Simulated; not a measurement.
# La2Cu2Ir2, r2SCAN: a self-consistent calculation at fixed positions

Program: an electronic-structure code (development build), plane waves with its own PAW datasets. The cell is a known structure type with other elements put in, at an estimated volume. It was generated, and needn't be a real material.

## Input

Lengths are in Å, energies in eV and positions fractional. Keys for the starting density, mixing and convergence are left out.

```yaml
crystal:
  lattice:
    - [4.295242, 0.0, 0.0]
    - [-2.147621, 3.71979, 0.0]
    - [0.0, 0.0, 8.211817]
  atoms:
    - { symbol: La, position: [0.0, 0.0, 0.0] }
    - { symbol: La, position: [0.0, 0.0, 0.5] }
    - { symbol: Cu, position: [0.3333, 0.6667, 0.25] }
    - { symbol: Cu, position: [0.6666, 0.3333, 0.75] }
    - { symbol: Ir, position: [0.3333, 0.6667, 0.75] }
    - { symbol: Ir, position: [0.6666, 0.3333, 0.25] }
kpoints:
  mp_grid: { grid: [5, 5, 3], shift: [0.0, 0.0, 0.0] }
magnetization:
  spin_polarized: false
scf:
  occupations: { method: fermi_dirac }
  lower_state_search: "off"
hamiltonian:
  pseudopotentials: { kind: paw }
  xc: r2scan
basis:
  ecutwfc: 500
```

## Result

- Free energy: -49692.0260 eV per cell, -8282.0043 eV per atom (its zero depends on the PAW datasets)
- Energy extrapolated to zero smearing: -49691.9658 eV per cell
- Valence electrons: 94
- k-points at the start of the run: 18
- Spin: not polarised

Electrons near each atom are the smooth valence density's integral over a sphere (radii in Å: La 1.40, Cu 1.40, Ir 1.40). The spheres may overlap, only waves up to 11 Å⁻¹ are summed, and the values aren't ionic charges.

| Atom | Electrons |
|---|---|
| La 1 | 8.19 |
| La 2 | 8.19 |
| Cu 3 | 18.83 |
| Cu 4 | 18.83 |
| Ir 5 | 16.04 |
| Ir 6 | 16.04 |

Long-wave Fourier components of the smooth valence density, as its integral over the cell times exp(-iG·r), in electrons:

| h k l | d, Å | Re | Im |
|---|---|---|---|
| 0 0 2 | 4.106 | -46.0 | 0.00 |
| 0 1 0 | 3.720 | -16.9 | 0.00 |
| 1 0 0 | 3.720 | -17.0 | -0.01 |
| 1 -1 0 | 3.720 | -17.0 | -0.01 |
| 0 1 1 | 3.388 | 7.20 | 0.00 |
| 0 1 -1 | 3.388 | -7.20 | 0.00 |
| 1 0 1 | 3.388 | -7.20 | 0.00 |
| 1 0 -1 | 3.388 | 7.20 | 0.00 |
| 1 -1 1 | 3.388 | 7.20 | 0.00 |
| 1 -1 -1 | 3.388 | -7.20 | 0.00 |
| 0 1 2 | 2.757 | 29.9 | 0.00 |
| 0 1 -2 | 2.757 | 29.9 | 0.00 |
| 1 0 2 | 2.757 | 29.9 | 0.01 |
| 1 0 -2 | 2.757 | 29.9 | 0.01 |

This state isn't known to be the ground state.
